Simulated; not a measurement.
# Ba2PtBrO2, PBE: a self-consistent calculation at fixed positions

Program: an electronic-structure code (development build), plane waves with its own PAW datasets. The cell is a known structure type with other elements put in, at an estimated volume. It was generated, and needn't be a real material.

## Input

Lengths are in Å, energies in eV and positions fractional. Keys for the starting density, mixing and convergence are left out.

```yaml
crystal:
  lattice:
    - [4.328251, 0.0, 0.0]
    - [-2.164126, 3.748381, 0.0]
    - [-2.164126, 1.24946, 9.913889]
  atoms:
    - { symbol: Ba, position: [0.7475, 0.2525, 0.2425] }
    - { symbol: Ba, position: [0.2525, 0.7475, 0.7575] }
    - { symbol: Pt, position: [0.5, 0.5, 0.5] }
    - { symbol: Br, position: [0.0, 0.0, 0.0] }
    - { symbol: O, position: [0.439, 0.561, 0.317] }
    - { symbol: O, position: [0.561, 0.439, 0.683] }
kpoints:
  mp_grid: { grid: [5, 5, 2], shift: [0.0, 0.0, 0.0] }
magnetization:
  spin_polarized: false
scf:
  occupations: { method: fermi_dirac }
  lower_state_search: "off"
hamiltonian:
  pseudopotentials: { kind: paw }
  xc: pbe
basis:
  ecutwfc: 420
```

## Result

- Free energy: -28346.1051 eV per cell, -4724.3509 eV per atom (its zero depends on the PAW datasets)
- Energy extrapolated to zero smearing: -28346.0106 eV per cell
- Valence electrons: 57
- k-points at the start of the run: 18
- Spin: not polarised

Electrons near each atom are the smooth valence density's integral over a sphere (radii in Å: Ba 1.40, Pt 1.40, Br 1.40, O 0.95). The spheres may overlap, only waves up to 11 Å⁻¹ are summed, and the values aren't ionic charges.

| Atom | Electrons |
|---|---|
| Ba 1 | 7.39 |
| Ba 2 | 7.39 |
| Pt 3 | 17.61 |
| Br 4 | 6.12 |
| O 5 | 5.76 |
| O 6 | 5.76 |

Long-wave Fourier components of the smooth valence density, as its integral over the cell times exp(-iG·r), in electrons:

| h k l | d, Å | Re | Im |
|---|---|---|---|
| 0 0 1 | 9.914 | -14.7 | 0.00 |
| 0 0 2 | 4.957 | -0.04 | 0.00 |
| 1 0 0 | 3.719 | -18.3 | 0.00 |
| 0 1 0 | 3.719 | -18.3 | 0.00 |
| 1 -1 -1 | 3.719 | -18.3 | 0.00 |
| 1 0 -1 | 3.635 | 14.3 | 0.00 |
| 1 -1 0 | 3.635 | 14.3 | 0.00 |
| 0 1 1 | 3.635 | 14.3 | 0.00 |
| 1 0 1 | 3.347 | 23.9 | 0.00 |
| 1 -1 -2 | 3.347 | 23.9 | 0.00 |
| 0 1 -1 | 3.347 | 23.9 | 0.00 |
| 0 0 3 | 3.305 | -0.68 | 0.00 |
| 1 0 -2 | 3.171 | -5.45 | 0.00 |
| 1 -1 1 | 3.171 | -5.45 | 0.00 |

This state isn't known to be the ground state.
